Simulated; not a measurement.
# Tl3PS3, r2SCAN: a self-consistent calculation at fixed positions

Program: an electronic-structure code (development build), plane waves with its own PAW datasets. The cell is a known structure type with other elements put in, then strained and with its atoms displaced. It was generated, and needn't be a real material.

## Input

Lengths are in Å, energies in eV and positions fractional. Keys for the starting density, mixing and convergence are left out.

```yaml
crystal:
  lattice:
    - [6.054881, 0.032626, 0.044544]
    - [-1.624358, 5.772497, 0.019274]
    - [-1.627856, -2.155781, 5.293189]
  atoms:
    - { symbol: Tl, position: [0.005801, 0.007895, 0.617673] }
    - { symbol: Tl, position: [0.609481, 0.006023, 0.96491] }
    - { symbol: Tl, position: [0.946561, 0.587962, 0.973498] }
    - { symbol: P, position: [0.428847, 0.478421, 0.478165] }
    - { symbol: S, position: [0.36369, 0.358479, 0.045971] }
    - { symbol: S, position: [0.140464, 0.483772, 0.440633] }
    - { symbol: S, position: [0.471831, 0.062275, 0.469755] }
kpoints:
  mp_grid: { grid: [4, 4, 4], shift: [0.0, 0.0, 0.0] }
magnetization:
  spin_polarized: false
scf:
  occupations: { method: gaussian, width: 0.0826 }
  lower_state_search: "off"
hamiltonian:
  pseudopotentials: { kind: paw }
  xc: r2scan
basis:
  ecutwfc: 500
```

## Result

- Free energy: -37852.3431 eV per cell, -5407.4776 eV per atom (its zero depends on the PAW datasets)
- Energy extrapolated to zero smearing: -37852.3431 eV per cell
- Valence electrons: 62
- k-points at the start of the run: 36
- Spin: not polarised

Electrons near each atom are the smooth valence density's integral over a sphere (radii in Å: Tl 1.40, P 1.39, S 1.32). The spheres may overlap, only waves up to 11 Å⁻¹ are summed, and the values aren't ionic charges.

| Atom | Electrons |
|---|---|
| Tl 1 | 11.20 |
| Tl 2 | 11.18 |
| Tl 3 | 11.15 |
| P 4 | 5.19 |
| S 5 | 5.27 |
| S 6 | 5.88 |
| S 7 | 5.16 |

Long-wave Fourier components of the smooth valence density, as its integral over the cell times exp(-iG·r), in electrons:

| h k l | d, Å | Re | Im |
|---|---|---|---|
| 1 0 0 | 5.427 | 4.01 | 0.13 |
| 0 1 0 | 5.371 | 5.19 | -1.85 |
| 0 0 1 | 5.316 | 4.62 | 6.49 |
| 1 -1 0 | 4.793 | -2.77 | 0.60 |
| 1 0 -1 | 4.778 | 0.51 | 4.08 |
| 0 1 -1 | 4.761 | -3.42 | -5.05 |
| 1 1 -1 | 3.589 | -17.9 | 2.33 |
| 1 -1 1 | 3.569 | -11.0 | 0.10 |
| 1 -1 -1 | 3.551 | -12.3 | -6.27 |
| 1 1 0 | 3.267 | -9.44 | 12.8 |
| 1 0 1 | 3.247 | -6.28 | 14.1 |
| 0 1 1 | 3.228 | -5.71 | 10.1 |
| 2 0 -1 | 2.885 | -2.69 | -4.72 |
| 2 -1 0 | 2.884 | 5.71 | -11.6 |

This state isn't known to be the ground state.
